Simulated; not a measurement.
# Ge6Ta3, a composed functional: a self-consistent calculation at fixed positions

Program: an electronic-structure code (development build), plane waves with its own PAW datasets. The cell is a known structure type with other elements put in, then strained and with its atoms displaced. It was generated, and needn't be a real material.

## Input

Lengths are in Å, energies in eV and positions fractional. Keys for the starting density, mixing and convergence are left out.

```yaml
crystal:
  lattice:
    - [2.402705, 4.071303, 0.026257]
    - [-2.392112, 4.065187, -0.013399]
    - [0.054457, 0.010194, 6.667201]
  atoms:
    - { symbol: Ge, position: [0.177441, 0.166003, 0.503592] }
    - { symbol: Ge, position: [0.855317, 0.357208, 0.824801] }
    - { symbol: Ge, position: [0.708446, 0.154571, 0.177977] }
    - { symbol: Ge, position: [0.858523, 0.832183, 0.493356] }
    - { symbol: Ge, position: [0.149142, 0.681998, 0.837741] }
    - { symbol: Ge, position: [0.312179, 0.856065, 0.184925] }
    - { symbol: Ta, position: [0.480047, 0.470524, 0.500319] }
    - { symbol: Ta, position: [0.471659, 0.015885, 0.830213] }
    - { symbol: Ta, position: [0.017371, 0.518558, 0.146568] }
kpoints:
  mp_grid: { grid: [4, 4, 3], shift: [0.5, 0.0, 0.0] }
magnetization:
  spin_polarized: false
scf:
  occupations: { method: fermi_dirac, width: 0.1231 }
  lower_state_search: "off"
hamiltonian:
  pseudopotentials: { kind: paw }
  xc:
    exchange: { pbe: { weight: 1.0, kappa: 0.631, mu: 0.2091 } }
    correlation: pbe
basis:
  ecutwfc: 420
```

## Result

- Free energy: -55457.9843 eV per cell, -6161.9983 eV per atom (its zero depends on the PAW datasets)
- Energy extrapolated to zero smearing: -55457.9022 eV per cell
- Valence electrons: 123
- k-points at the start of the run: 24
- Spin: not polarised

Electrons near each atom are the smooth valence density's integral over a sphere (radii in Å: Ge 1.40, Ta 1.40). The spheres may overlap, only waves up to 11 Å⁻¹ are summed, and the values aren't ionic charges.

| Atom | Electrons |
|---|---|
| Ge 1 | 13.62 |
| Ge 2 | 13.54 |
| Ge 3 | 13.52 |
| Ge 4 | 13.52 |
| Ge 5 | 13.65 |
| Ge 6 | 13.50 |
| Ta 7 | 11.65 |
| Ta 8 | 11.53 |
| Ta 9 | 11.65 |

Long-wave Fourier components of the smooth valence density, as its integral over the cell times exp(-iG·r), in electrons:

| h k l | d, Å | Re | Im |
|---|---|---|---|
| 0 0 1 | 6.667 | -1.39 | -0.27 |
| 1 0 0 | 4.135 | 9.69 | -4.82 |
| 0 1 0 | 4.126 | 4.10 | -0.44 |
| 1 1 0 | 4.068 | 1.66 | 2.76 |
| 1 0 1 | 3.539 | 2.15 | 5.01 |
| 0 1 -1 | 3.528 | -4.81 | 10.3 |
| 1 0 -1 | 3.490 | -0.23 | -3.14 |
| 0 1 1 | 3.489 | -2.88 | -5.63 |
| 1 1 1 | 3.477 | 5.34 | -7.68 |
| 1 1 -1 | 3.468 | 0.15 | 2.38 |
| 0 0 2 | 3.333 | -2.04 | 1.35 |
| 1 0 2 | 2.615 | 4.43 | 2.12 |
| 0 1 -2 | 2.609 | 2.21 | 5.02 |
| 1 1 2 | 2.582 | -8.13 | 3.43 |

This state isn't known to be the ground state.
